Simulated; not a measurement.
# Pd10La6, PBE: a self-consistent calculation at fixed positions

Program: an electronic-structure code (development build), plane waves with its own PAW datasets. The cell is disordered. It was generated, and needn't be a real material.

## Input

Lengths are in Å, energies in eV and positions fractional. Keys for the starting density, mixing and convergence are left out.

```yaml
crystal:
  lattice:
    - [6.744114, -0.571302, 1.873972]
    - [-0.251283, 8.242488, 1.335309]
    - [-0.107876, -0.994547, 6.687861]
  atoms:
    - { symbol: Pd, position: [0.81159, 0.646552, 0.574844] }
    - { symbol: Pd, position: [0.568522, 0.311356, 0.079204] }
    - { symbol: Pd, position: [0.410622, 0.522306, 0.909779] }
    - { symbol: Pd, position: [0.56107, 0.599876, 0.207186] }
    - { symbol: La, position: [0.307852, 0.355397, 0.492505] }
    - { symbol: La, position: [0.801879, 0.181511, 0.326477] }
    - { symbol: La, position: [0.383293, 0.997203, 0.274861] }
    - { symbol: La, position: [0.424691, 0.062307, 0.774149] }
    - { symbol: La, position: [0.772888, 0.867528, 0.935205] }
    - { symbol: La, position: [0.196765, 0.71525, 0.685309] }
    - { symbol: Pd, position: [0.907182, 0.46735, 0.935201] }
    - { symbol: Pd, position: [0.971682, 0.92843, 0.499927] }
    - { symbol: Pd, position: [0.185806, 0.617693, 0.245908] }
    - { symbol: Pd, position: [0.9652, 0.187406, 0.786414] }
    - { symbol: Pd, position: [0.688425, 0.361831, 0.698178] }
    - { symbol: Pd, position: [0.205494, 0.271869, 0.092757] }
kpoints:
  mp_grid: { grid: [3, 2, 3], shift: [0.5, 0.0, 0.5] }
magnetization:
  spin_polarized: false
scf:
  occupations: { method: fermi_dirac }
  lower_state_search: "off"
hamiltonian:
  pseudopotentials: { kind: paw }
  xc: pbe
basis:
  ecutwfc: 420
```

## Result

- Free energy: -107232.0851 eV per cell, -6702.0053 eV per atom (its zero depends on the PAW datasets)
- Energy extrapolated to zero smearing: -107231.8637 eV per cell
- Valence electrons: 246
- k-points at the start of the run: 10
- Spin: not polarised

Electrons near each atom are the smooth valence density's integral over a sphere (radii in Å: Pd 1.40, La 1.40). The spheres may overlap, only waves up to 11 Å⁻¹ are summed, and the values aren't ionic charges.

| Atom | Electrons |
|---|---|
| Pd 1 | 17.21 |
| Pd 2 | 17.64 |
| Pd 3 | 17.43 |
| Pd 4 | 17.32 |
| La 5 | 8.32 |
| La 6 | 8.32 |
| La 7 | 8.39 |
| La 8 | 8.36 |
| La 9 | 8.30 |
| La 10 | 8.34 |
| Pd 11 | 17.27 |
| Pd 12 | 17.35 |
| Pd 13 | 17.19 |
| Pd 14 | 17.27 |
| Pd 15 | 17.50 |
| Pd 16 | 17.37 |

Long-wave Fourier components of the smooth valence density, as its integral over the cell times exp(-iG·r), in electrons:

| h k l | d, Å | Re | Im |
|---|---|---|---|
| 0 1 0 | 8.331 | -47.2 | -23.2 |
| 1 0 0 | 6.763 | 2.41 | 9.97 |
| 0 0 1 | 6.525 | 20.9 | 8.36 |
| 1 0 1 | 5.466 | -54.0 | 11.7 |
| 1 -1 0 | 5.447 | 20.1 | -10.9 |
| 0 1 1 | 5.219 | -18.8 | -27.5 |
| 1 1 0 | 5.074 | 25.6 | 3.92 |
| 0 1 -1 | 5.059 | -41.1 | -32.7 |
| 1 -1 1 | 4.638 | 7.60 | 12.2 |
| 1 1 1 | 4.505 | 9.18 | -4.26 |
| 1 0 -1 | 4.180 | 3.19 | -31.0 |
| 0 2 0 | 4.165 | -0.10 | -10.5 |
| 1 -1 -1 | 3.838 | -13.3 | 23.4 |
| 1 -2 0 | 3.667 | 3.26 | 1.23 |

This state isn't known to be the ground state.
